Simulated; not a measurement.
# CrS2Li, HSE06: a self-consistent calculation at fixed positions

Program: an electronic-structure code (development build), plane waves with its own PAW datasets. The cell is strained, with displaced atoms. It was generated, and needn't be a real material.

## Input

Lengths are in Å, energies in eV and positions fractional. Keys for the starting density, mixing and convergence are left out.

```yaml
crystal:
  lattice:
    - [1.830397, 3.042966, -0.083242]
    - [-1.746444, 2.994495, -0.068396]
    - [-0.025862, -0.152501, 6.331297]
  atoms:
    - { symbol: Cr, position: [0.977189, 0.991696, 0.005944], spin: 3.0 }
    - { symbol: S, position: [0.280477, 0.343589, 0.224391], spin: 0.0 }
    - { symbol: S, position: [0.543158, 0.654959, 0.742788], spin: 0.0 }
    - { symbol: Li, position: [0.011679, 0.959985, 0.463976], spin: 0.0 }
kpoints:
  mp_grid: { grid: [4, 4, 2], shift: [0, 0, 0] }
magnetization:
  spin_polarized: true
scf:
  occupations: { method: fermi_dirac }
hamiltonian:
  pseudopotentials: { kind: paw }
  xc: hse06
basis:
  ecutwfc: 420
```

## Result

The hybrid ran on the mesh above. Its free energy and density were then corrected to a 6×6×3 mesh, by adding the change that a PBE run showed between the two meshes.

- Free energy: -5390.7484 eV per cell, -1347.6871 eV per atom (its zero depends on the PAW datasets)
- Valence electrons: 29
- k-points at the start of the run: 20
- Spin: collinear
- Total spin moment of the cell: about 3.0 μB

Electrons near each atom are the smooth valence density's integral over a sphere (radii in Å: Cr 1.40, S 1.32, Li 1.40). The spheres may overlap, only waves up to 11 Å⁻¹ are summed, and the values aren't ionic charges. The spin moments are the program's own, from other spheres that don't overlap.

| Atom | Electrons | Spin moment, μB |
|---|---|---|
| Cr 1 | 13.03 | 2.90 |
| S 2 | 5.46 | -0.09 |
| S 3 | 5.30 | -0.14 |
| Li 4 | 2.80 | 0.00 |

Long-wave Fourier components of the smooth valence density, as the integral over the cell of the density times exp(-iG·r), in electrons:

| h k l | d, Å | Re | Im |
|---|---|---|---|
| 0 0 1 | 6.325 | 10.6 | -0.92 |
| 0 0 2 | 3.163 | 5.56 | -1.08 |
| 1 0 0 | 3.113 | 8.01 | -0.87 |
| 0 1 0 | 3.040 | 8.11 | 0.93 |
| 1 1 0 | 3.015 | 9.89 | 1.50 |
| 1 0 -1 | 2.829 | 10.0 | 3.60 |
| 1 1 -1 | 2.775 | 2.78 | 0.12 |
| 0 1 -1 | 2.760 | 10.5 | 0.37 |
| 1 0 1 | 2.759 | 4.22 | -1.52 |
| 0 1 1 | 2.720 | 3.39 | -1.07 |
| 1 1 1 | 2.671 | 10.0 | 3.10 |
| 1 0 -2 | 2.255 | 10.4 | 1.47 |
| 1 1 -2 | 2.238 | 8.92 | 1.59 |
| 0 1 -2 | 2.212 | 10.3 | 0.35 |

This state isn't known to be the ground state. The atoms' spin moments are those before the correction to the finer mesh. A hybrid can settle in a wrong state on a partly filled d or f shell, so these values are doubtful.
